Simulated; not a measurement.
# Bi2Ca2S2, PBE: a self-consistent calculation at fixed positions

Program: an electronic-structure code (development build), plane waves with its own PAW datasets. The cell is a known structure type with other elements put in, then strained and with its atoms displaced. It was generated, and needn't be a real material.

## Input

Lengths are in Å, energies in eV and positions fractional. Keys for the starting density, mixing and convergence are left out.

```yaml
crystal:
  lattice:
    - [4.758406, -0.042889, 0.094375]
    - [-0.042889, 4.694936, 0.006337]
    - [0.151912, 0.010201, 7.44275]
  atoms:
    - { symbol: Bi, position: [0.0228, 0.487586, 0.655049] }
    - { symbol: Bi, position: [0.515911, 0.024138, 0.346294] }
    - { symbol: Ca, position: [0.931821, 0.967419, 0.008458] }
    - { symbol: Ca, position: [0.531296, 0.519837, 0.997318] }
    - { symbol: S, position: [0.931451, 0.573421, 0.21089] }
    - { symbol: S, position: [0.487055, 0.032051, 0.811169] }
kpoints:
  mp_grid: { grid: [4, 4, 3], shift: [0.0, 0.0, 0.0] }
magnetization:
  spin_polarized: false
scf:
  occupations: { method: fermi_dirac }
  lower_state_search: "off"
hamiltonian:
  pseudopotentials: { kind: paw }
  xc: pbe
basis:
  ecutwfc: 420
```

## Result

- Free energy: -30233.0806 eV per cell, -5038.8468 eV per atom (its zero depends on the PAW datasets)
- Energy extrapolated to zero smearing: -30232.9725 eV per cell
- Valence electrons: 62
- k-points at the start of the run: 26
- Spin: not polarised

Electrons near each atom are the smooth valence density's integral over a sphere (radii in Å: Bi 1.40, Ca 1.40, S 1.32). The spheres may overlap, only waves up to 11 Å⁻¹ are summed, and the values aren't ionic charges.

| Atom | Electrons |
|---|---|
| Bi 1 | 12.67 |
| Bi 2 | 12.68 |
| Ca 3 | 8.74 |
| Ca 4 | 8.65 |
| S 5 | 5.35 |
| S 6 | 5.29 |

Long-wave Fourier components of the smooth valence density, as its integral over the cell times exp(-iG·r), in electrons:

| h k l | d, Å | Re | Im |
|---|---|---|---|
| 0 0 1 | 7.438 | 5.87 | -0.46 |
| 1 0 0 | 4.755 | -0.99 | 5.66 |
| 0 1 0 | 4.694 | 0.22 | 1.01 |
| 1 0 1 | 4.082 | 3.05 | 14.1 |
| 0 1 1 | 3.976 | 2.30 | -6.41 |
| 0 1 -1 | 3.964 | -1.36 | 13.9 |
| 1 0 -1 | 3.935 | -4.93 | -4.27 |
| 0 0 2 | 3.719 | 0.65 | 0.37 |
| 1 -1 0 | 3.372 | -10.4 | -1.03 |
| 1 1 0 | 3.311 | -12.6 | 4.91 |
| 1 -1 1 | 3.102 | 15.8 | -1.77 |
| 1 1 1 | 3.059 | 18.3 | 0.08 |
| 1 -1 -1 | 3.041 | 21.7 | -0.03 |
| 1 1 -1 | 2.991 | 15.6 | 0.60 |

This state isn't known to be the ground state.
